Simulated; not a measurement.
# Sm2Pd6, r2SCAN: a self-consistent calculation at fixed positions

Program: an electronic-structure code (development build), plane waves with its own PAW datasets. The cell is a known structure type with other elements put in, at an estimated volume. It was generated, and needn't be a real material.

## Input

Lengths are in Å, energies in eV and positions fractional. Keys for the starting density, mixing and convergence are left out.

```yaml
crystal:
  lattice:
    - [4.06883067, 0.0, 4.06883067]
    - [0.0, 4.06883067, 0.0]
    - [4.06883067, 0.0, -4.06883067]
  atoms:
    - { symbol: Sm, position: [0.0, 0.0, 0.0], spin: 5.0 }
    - { symbol: Sm, position: [0.5, 0.0, 0.5], spin: 5.0 }
    - { symbol: Pd, position: [0.25, 0.5, 0.75], spin: 1.0 }
    - { symbol: Pd, position: [0.75, 0.5, 0.25], spin: 1.0 }
    - { symbol: Pd, position: [0.0, 0.0, 0.5], spin: 1.0 }
    - { symbol: Pd, position: [0.5, 0.0, 0.0], spin: 1.0 }
    - { symbol: Pd, position: [0.25, 0.5, 0.25], spin: 1.0 }
    - { symbol: Pd, position: [0.75, 0.5, 0.75], spin: 1.0 }
kpoints:
  mp_grid: { grid: [3, 5, 3], shift: [0.5, 0.5, 0.5] }
magnetization:
  spin_polarized: true
scf:
  occupations: { method: cold, width: 0.0346 }
hamiltonian:
  pseudopotentials: { kind: paw }
  xc: r2scan
basis:
  ecutwfc: 500
```

## Result

- Free energy: -58436.1382 eV per cell, -7304.5173 eV per atom (its zero depends on the PAW datasets)
- Energy extrapolated to zero smearing: -58436.1381 eV per cell
- Valence electrons: 140
- k-points at the start of the run: 23 (the crystal's symmetry wasn't imposed)
- Spin: collinear
- Total spin moment of the cell: about 10.7 μB

Electrons near each atom are the smooth valence density's integral over a sphere (radii in Å: Sm 1.40, Pd 1.40). The spheres may overlap, only waves up to 11 Å⁻¹ are summed, and the values aren't ionic charges. The spin moments are the program's own, from other spheres that don't overlap.

| Atom | Electrons | Spin moment, μB |
|---|---|---|
| Sm 1 | 13.95 | 5.26 |
| Sm 2 | 13.95 | 5.26 |
| Pd 3 | 17.45 | -0.03 |
| Pd 4 | 17.45 | -0.03 |
| Pd 5 | 17.45 | -0.03 |
| Pd 6 | 17.45 | -0.03 |
| Pd 7 | 17.45 | -0.03 |
| Pd 8 | 17.45 | -0.03 |

Long-wave Fourier components of the smooth valence density, as its integral over the cell times exp(-iG·r), in electrons:

| h k l | d, Å | Re | Im |
|---|---|---|---|
| 0 1 0 | 4.069 | -6.13 | 0.00 |
| 1 0 1 | 4.069 | -6.15 | 0.00 |
| 1 0 -1 | 4.069 | -6.15 | 0.00 |
| 0 0 2 | 2.877 | -5.97 | 0.00 |
| 1 1 1 | 2.877 | -5.98 | 0.00 |
| 1 1 -1 | 2.877 | -5.97 | 0.00 |
| 1 -1 1 | 2.877 | -5.96 | 0.00 |
| 1 -1 -1 | 2.877 | -5.98 | 0.00 |
| 2 0 0 | 2.877 | -5.98 | 0.00 |
| 0 1 2 | 2.349 | 68.2 | 0.00 |
| 0 1 -2 | 2.349 | 68.2 | 0.00 |
| 2 1 0 | 2.349 | 68.2 | 0.00 |
| 2 -1 0 | 2.349 | 68.2 | 0.00 |
| 0 2 0 | 2.034 | 56.1 | 0.00 |

This state isn't known to be the ground state. An open f shell has many self-consistent states, and a run often ends in a higher one.
